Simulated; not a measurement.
# F6CdRb2Na, PBEsol: a self-consistent calculation at fixed positions

Program: an electronic-structure code (development build), plane waves with its own PAW datasets. The cell is a known structure type with other elements put in, then strained and with its atoms displaced. It was generated, and needn't be a real material.

## Input

Lengths are in Å, energies in eV and positions fractional. Keys for the starting density, mixing and convergence are left out.

```yaml
crystal:
  lattice:
    - [0.000164, 6.106123, -0.000739]
    - [6.112359, 0.000164, -0.002605]
    - [3.058169, 3.053685, -4.475915]
  atoms:
    - { symbol: F, position: [0.215534, 0.209626, 0.510847] }
    - { symbol: F, position: [0.801743, 0.736911, 0.442939] }
    - { symbol: Cd, position: [0.000622, 0.995958, 0.997551] }
    - { symbol: Rb, position: [0.753346, 0.222967, 0.530138] }
    - { symbol: Rb, position: [0.235641, 0.795815, 0.464188] }
    - { symbol: F, position: [0.221102, 0.231882, 0.964837] }
    - { symbol: F, position: [0.230183, 0.762931, 0.010277] }
    - { symbol: F, position: [0.768628, 0.824773, 0.999969] }
    - { symbol: F, position: [0.803113, 0.24388, 0.977308] }
    - { symbol: Na, position: [0.506951, 0.49761, 0.00237] }
kpoints:
  mp_grid: { grid: [4, 4, 4], shift: [0.0, 0.5, 0.5] }
magnetization:
  spin_polarized: false
scf:
  occupations: { method: fermi_dirac }
  lower_state_search: "off"
hamiltonian:
  pseudopotentials: { kind: paw }
  xc: pbesol
basis:
  ecutwfc: 420
```

## Result

- Free energy: -20900.6685 eV per cell, -2090.0669 eV per atom (its zero depends on the PAW datasets)
- Energy extrapolated to zero smearing: -20900.6041 eV per cell
- Valence electrons: 89
- k-points at the start of the run: 32
- Spin: not polarised

Electrons near each atom are the smooth valence density's integral over a sphere (radii in Å: F 0.96, Cd 1.40, Rb 1.40, Na 1.40). The spheres may overlap, only waves up to 11 Å⁻¹ are summed, and the values aren't ionic charges.

| Atom | Electrons |
|---|---|
| F 1 | 6.69 |
| F 2 | 6.72 |
| Cd 3 | 20.21 |
| Rb 4 | 7.46 |
| Rb 5 | 7.46 |
| F 6 | 6.74 |
| F 7 | 6.70 |
| F 8 | 6.81 |
| F 9 | 6.72 |
| Na 10 | 8.27 |

Long-wave Fourier components of the smooth valence density, as its integral over the cell times exp(-iG·r), in electrons:

| h k l | d, Å | Re | Im |
|---|---|---|---|
| 0 1 1 | 5.049 | 17.6 | 0.92 |
| 0 1 0 | 5.045 | 17.6 | -0.38 |
| 1 0 1 | 5.044 | 9.87 | 0.76 |
| 1 0 0 | 5.043 | 18.2 | -0.21 |
| 0 0 1 | 4.474 | 24.6 | 0.00 |
| 1 1 1 | 4.320 | 25.7 | 2.86 |
| 1 -1 0 | 4.320 | 24.4 | -1.12 |
| 1 1 2 | 3.109 | 20.9 | -5.23 |
| 1 -1 -1 | 3.108 | 19.8 | 5.85 |
| 1 -1 1 | 3.107 | 16.3 | 5.06 |
| 1 1 0 | 3.107 | 19.4 | -1.24 |
| 0 2 1 | 3.056 | 19.2 | 7.49 |
| 2 0 1 | 3.053 | 18.5 | 0.51 |
| 0 1 2 | 2.682 | 9.28 | -0.32 |

This state isn't known to be the ground state.
